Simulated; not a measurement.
# Sb2Mn2Cl2S4, r2SCAN: a self-consistent calculation at fixed positions

Program: an electronic-structure code (development build), plane waves with its own PAW datasets. The cell is a known structure type with other elements put in, at an estimated volume. It was generated, and needn't be a real material.

## Input

Lengths are in Å, energies in eV and positions fractional. Keys for the starting density, mixing and convergence are left out.

```yaml
crystal:
  lattice:
    - [0.0, 3.78800532, 0.0]
    - [6.23368243, -1.89400216, 0.0]
    - [0.18034259, 0.0, -9.30782586]
  atoms:
    - { symbol: Sb, position: [0.28673, 0.57346, 0.31185] }
    - { symbol: Sb, position: [0.71327, 0.42654, 0.68815] }
    - { symbol: Mn, position: [0.0, 0.0, 0.0] }
    - { symbol: Mn, position: [0.0, 0.0, 0.5] }
    - { symbol: Cl, position: [0.36487, 0.72974, 0.92411] }
    - { symbol: Cl, position: [0.63513, 0.27026, 0.07589] }
    - { symbol: S, position: [0.35424, 0.70848, 0.54971] }
    - { symbol: S, position: [0.64576, 0.29152, 0.45029] }
    - { symbol: S, position: [0.91539, 0.83078, 0.25877] }
    - { symbol: S, position: [0.08461, 0.16922, 0.74123] }
kpoints:
  mp_grid: { grid: [5, 3, 2], shift: [0.0, 0.0, 0.5] }
magnetization:
  spin_polarized: false
scf:
  occupations: { method: fermi_dirac, width: 0.0473 }
  lower_state_search: "off"
hamiltonian:
  pseudopotentials: { kind: paw }
  xc: r2scan
basis:
  ecutwfc: 500
```

## Result

- Free energy: -26597.6820 eV per cell, -2659.7682 eV per atom (its zero depends on the PAW datasets)
- Energy extrapolated to zero smearing: -26597.6091 eV per cell
- Valence electrons: 98
- k-points at the start of the run: 15
- Spin: not polarised

Electrons near each atom are the smooth valence density's integral over a sphere (radii in Å: Sb 1.40, Mn 1.40, Cl 1.28, S 1.32). The spheres may overlap, only waves up to 11 Å⁻¹ are summed, and the values aren't ionic charges.

| Atom | Electrons |
|---|---|
| Sb 1 | 13.05 |
| Sb 2 | 13.05 |
| Mn 3 | 13.86 |
| Mn 4 | 14.09 |
| Cl 5 | 6.16 |
| Cl 6 | 6.16 |
| S 7 | 5.40 |
| S 8 | 5.40 |
| S 9 | 5.38 |
| S 10 | 5.38 |

Long-wave Fourier components of the smooth valence density, as its integral over the cell times exp(-iG·r), in electrons:

| h k l | d, Å | Re | Im |
|---|---|---|---|
| 0 0 1 | 9.308 | -9.98 | 0.00 |
| 0 1 0 | 6.232 | 4.83 | 0.00 |
| 0 1 1 | 5.226 | 18.8 | 0.00 |
| 0 1 -1 | 5.133 | -1.17 | 0.00 |
| 0 0 2 | 4.654 | 13.3 | 0.00 |
| 0 1 2 | 3.764 | 20.3 | 0.00 |
| 0 1 -2 | 3.695 | 40.9 | 0.00 |
| 1 0 0 | 3.624 | 14.2 | 0.00 |
| 1 -1 0 | 3.624 | 14.2 | 0.00 |
| 1 0 1 | 3.384 | -9.74 | 0.00 |
| 1 -1 -1 | 3.384 | -9.74 | 0.00 |
| 1 0 -1 | 3.371 | 9.94 | 0.00 |
| 1 -1 1 | 3.371 | 9.94 | 0.00 |
| 0 2 0 | 3.116 | 17.2 | 0.00 |

This state isn't known to be the ground state.
